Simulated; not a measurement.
# Sr2Fe4, r2SCAN: a self-consistent calculation at fixed positions

Program: an electronic-structure code (development build), plane waves with its own PAW datasets. The cell is a known structure type with other elements put in, then strained and with its atoms displaced. It was generated, and needn't be a real material.

## Input

Lengths are in Å, energies in eV and positions fractional. Keys for the starting density, mixing and convergence are left out.

```yaml
crystal:
  lattice:
    - [-2.168263, 3.401651, 3.895649]
    - [4.340632, -0.015544, 0.016481]
    - [2.143495, 3.365997, -3.877358]
  atoms:
    - { symbol: Sr, position: [0.785224, 0.54407, 0.689829] }
    - { symbol: Sr, position: [0.197287, 0.429213, 0.289094] }
    - { symbol: Fe, position: [0.228166, 0.162386, 0.892471] }
    - { symbol: Fe, position: [0.587665, 0.178881, 0.260967] }
    - { symbol: Fe, position: [0.77594, 0.844085, 0.08816] }
    - { symbol: Fe, position: [0.387011, 0.865077, 0.70231] }
kpoints:
  mp_grid: { grid: [4, 5, 4], shift: [0.5, 0.5, 0.0] }
magnetization:
  spin_polarized: false
scf:
  occupations: { method: fermi_dirac }
  lower_state_search: "off"
hamiltonian:
  pseudopotentials: { kind: paw }
  xc: r2scan
basis:
  ecutwfc: 500
```

## Result

- Free energy: -25045.1157 eV per cell, -4174.1859 eV per atom (its zero depends on the PAW datasets)
- Energy extrapolated to zero smearing: -25044.9158 eV per cell
- Valence electrons: 84
- k-points at the start of the run: 40
- Spin: not polarised

Electrons near each atom are the smooth valence density's integral over a sphere (radii in Å: Sr 1.40, Fe 1.40). The spheres may overlap, only waves up to 11 Å⁻¹ are summed, and the values aren't ionic charges.

| Atom | Electrons |
|---|---|
| Sr 1 | 8.21 |
| Sr 2 | 8.23 |
| Fe 3 | 15.56 |
| Fe 4 | 15.57 |
| Fe 5 | 15.49 |
| Fe 6 | 15.54 |

Long-wave Fourier components of the smooth valence density, as its integral over the cell times exp(-iG·r), in electrons:

| h k l | d, Å | Re | Im |
|---|---|---|---|
| 1 0 0 | 5.122 | -14.6 | -1.66 |
| 0 0 1 | 5.095 | 13.4 | 0.51 |
| 1 0 -1 | 3.895 | -12.7 | 1.16 |
| 0 1 0 | 3.804 | 16.9 | -3.17 |
| 1 -1 -1 | 3.779 | 14.8 | 1.76 |
| 1 -1 0 | 3.666 | 0.90 | -5.02 |
| 0 1 1 | 3.642 | -0.41 | 1.41 |
| 1 0 1 | 3.384 | 23.8 | 2.98 |
| 0 1 -1 | 2.674 | 18.9 | -3.68 |
| 1 1 0 | 2.672 | -19.8 | -0.14 |
| 2 -1 -1 | 2.665 | -18.4 | 1.57 |
| 1 -1 -2 | 2.648 | 18.2 | -0.68 |
| 2 0 0 | 2.561 | -19.9 | 0.80 |
| 0 0 2 | 2.548 | -17.9 | -4.37 |

This state isn't known to be the ground state.
